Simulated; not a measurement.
# Ca3O7Cr2, r2SCAN: a self-consistent calculation at fixed positions

Program: an electronic-structure code (development build), plane waves with its own PAW datasets. The cell is a known structure type with other elements put in, at an estimated volume. It was generated, and needn't be a real material.

## Input

Lengths are in Å, energies in eV and positions fractional. Keys for the starting density, mixing and convergence are left out.

```yaml
crystal:
  lattice:
    - [0.0, 3.74422958, 0.0]
    - [3.74422958, 0.0, 0.0]
    - [1.87211429, 1.87211429, -9.79511095]
  atoms:
    - { symbol: Ca, position: [0.5, 0.5, 0.0] }
    - { symbol: O, position: [0.0, 0.0, 0.0] }
    - { symbol: Ca, position: [0.315, 0.315, 0.37] }
    - { symbol: Ca, position: [0.685, 0.685, 0.63] }
    - { symbol: O, position: [0.19, 0.19, 0.62] }
    - { symbol: O, position: [0.81, 0.81, 0.38] }
    - { symbol: O, position: [0.595, 0.095, 0.81] }
    - { symbol: O, position: [0.095, 0.595, 0.81] }
    - { symbol: O, position: [0.405, 0.905, 0.19] }
    - { symbol: O, position: [0.905, 0.405, 0.19] }
    - { symbol: Cr, position: [0.095, 0.095, 0.81] }
    - { symbol: Cr, position: [0.905, 0.905, 0.19] }
kpoints:
  mp_grid: { grid: [5, 5, 2], shift: [0.0, 0.0, 0.5] }
magnetization:
  spin_polarized: false
scf:
  occupations: { method: gaussian, width: 0.0343 }
  lower_state_search: "off"
hamiltonian:
  pseudopotentials: { kind: paw }
  xc: r2scan
basis:
  ecutwfc: 500
```

## Result

- Free energy: -16223.6774 eV per cell, -1351.9731 eV per atom (its zero depends on the PAW datasets)
- Energy extrapolated to zero smearing: -16223.6751 eV per cell
- Valence electrons: 100
- k-points at the start of the run: 15
- Spin: not polarised

Electrons near each atom are the smooth valence density's integral over a sphere (radii in Å: Ca 1.40, O 0.95, Cr 1.40). The spheres may overlap, only waves up to 11 Å⁻¹ are summed, and the values aren't ionic charges.

| Atom | Electrons |
|---|---|
| Ca 1 | 8.40 |
| O 2 | 5.79 |
| Ca 3 | 8.42 |
| Ca 4 | 8.42 |
| O 5 | 5.70 |
| O 6 | 5.70 |
| O 7 | 5.80 |
| O 8 | 5.80 |
| O 9 | 5.80 |
| O 10 | 5.80 |
| Cr 11 | 15.21 |
| Cr 12 | 15.21 |

Long-wave Fourier components of the smooth valence density, as its integral over the cell times exp(-iG·r), in electrons:

| h k l | d, Å | Re | Im |
|---|---|---|---|
| 0 0 1 | 9.795 | 12.3 | 0.00 |
| 0 0 2 | 4.898 | -20.1 | 0.00 |
| 0 1 0 | 3.678 | 14.2 | 0.00 |
| 1 0 0 | 3.678 | 14.2 | 0.00 |
| 0 1 1 | 3.678 | 14.2 | 0.00 |
| 1 0 1 | 3.678 | 14.2 | 0.00 |
| 0 0 3 | 3.265 | -8.61 | 0.00 |
| 0 1 2 | 3.248 | -2.84 | 0.00 |
| 1 0 2 | 3.248 | -2.84 | 0.00 |
| 0 1 -1 | 3.248 | -2.84 | 0.00 |
| 1 0 -1 | 3.248 | -2.84 | 0.00 |
| 0 1 3 | 2.707 | -18.9 | 0.00 |
| 0 1 -2 | 2.707 | -18.9 | 0.00 |
| 1 0 3 | 2.707 | -18.9 | 0.00 |

This state isn't known to be the ground state.
